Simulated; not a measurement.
# Au2Li4Sb2, a composed functional: a self-consistent calculation at fixed positions

Program: an electronic-structure code (development build), plane waves with its own PAW datasets. The cell is strained, with displaced atoms. It was generated, and needn't be a real material.

## Input

Lengths are in Å, energies in eV and positions fractional. Keys for the starting density, mixing and convergence are left out.

```yaml
crystal:
  lattice:
    - [-3.207541, -0.017831, 3.132025]
    - [3.260414, -0.119049, 3.184898]
    - [-0.101218, 6.775605, -0.13688]
  atoms:
    - { symbol: Au, position: [0.998482, 0.520988, 0.748857] }
    - { symbol: Au, position: [0.483719, 0.000762, 0.250029] }
    - { symbol: Li, position: [0.999139, 0.009135, 0.492154] }
    - { symbol: Li, position: [0.504472, 0.512653, 0.001485] }
    - { symbol: Sb, position: [0.00552, 0.006686, 0.997339] }
    - { symbol: Sb, position: [0.508674, 0.497606, 0.510335] }
    - { symbol: Li, position: [0.99443, 0.490699, 0.249988] }
    - { symbol: Li, position: [0.50495, 0.001027, 0.749977] }
kpoints:
  mp_grid: { grid: [4, 4, 3], shift: [0.5, 0.0, 0.0] }
magnetization:
  spin_polarized: false
scf:
  occupations: { method: gaussian, width: 0.0286 }
  lower_state_search: "off"
hamiltonian:
  pseudopotentials: { kind: paw }
  xc: { exchange: { b88: 0.61, rpw86: 0.39 }, correlation: pbesol }
basis:
  ecutwfc: 420
```

## Result

- Free energy: -40322.8115 eV per cell, -5040.3514 eV per atom (its zero depends on the PAW datasets)
- Energy extrapolated to zero smearing: -40322.8115 eV per cell
- Valence electrons: 80
- k-points at the start of the run: 24
- Spin: not polarised

Electrons near each atom are the smooth valence density's integral over a sphere (radii in Å: Au 1.40, Li 1.40, Sb 1.40). The spheres may overlap, only waves up to 11 Å⁻¹ are summed, and the values aren't ionic charges.

| Atom | Electrons |
|---|---|
| Au 1 | 17.96 |
| Au 2 | 17.92 |
| Li 3 | 2.69 |
| Li 4 | 2.69 |
| Sb 5 | 13.26 |
| Sb 6 | 13.26 |
| Li 7 | 2.70 |
| Li 8 | 2.73 |

Long-wave Fourier components of the smooth valence density, as the integral over the cell of the density times exp(-iG·r), in electrons:

| h k l | d, Å | Re | Im |
|---|---|---|---|
| 0 0 1 | 6.769 | -0.10 | 0.93 |
| 0 1 0 | 4.552 | 0.14 | 1.18 |
| 1 0 0 | 4.482 | 0.08 | -0.95 |
| 0 1 -1 | 3.870 | 19.3 | 24.5 |
| 1 0 -1 | 3.752 | 18.2 | -23.8 |
| 1 0 1 | 3.722 | 15.0 | 21.9 |
| 0 1 1 | 3.691 | 14.8 | -23.8 |
| 0 0 2 | 3.384 | -6.35 | -0.95 |
| 1 -1 0 | 3.233 | -5.87 | -3.34 |
| 1 1 0 | 3.156 | -5.79 | -1.24 |
| 1 -1 1 | 2.952 | 0.57 | 1.34 |
| 1 1 -1 | 2.907 | 2.79 | -1.05 |
| 1 -1 -1 | 2.884 | -0.31 | 0.03 |
| 1 1 1 | 2.816 | -2.56 | 0.17 |

This state isn't known to be the ground state.
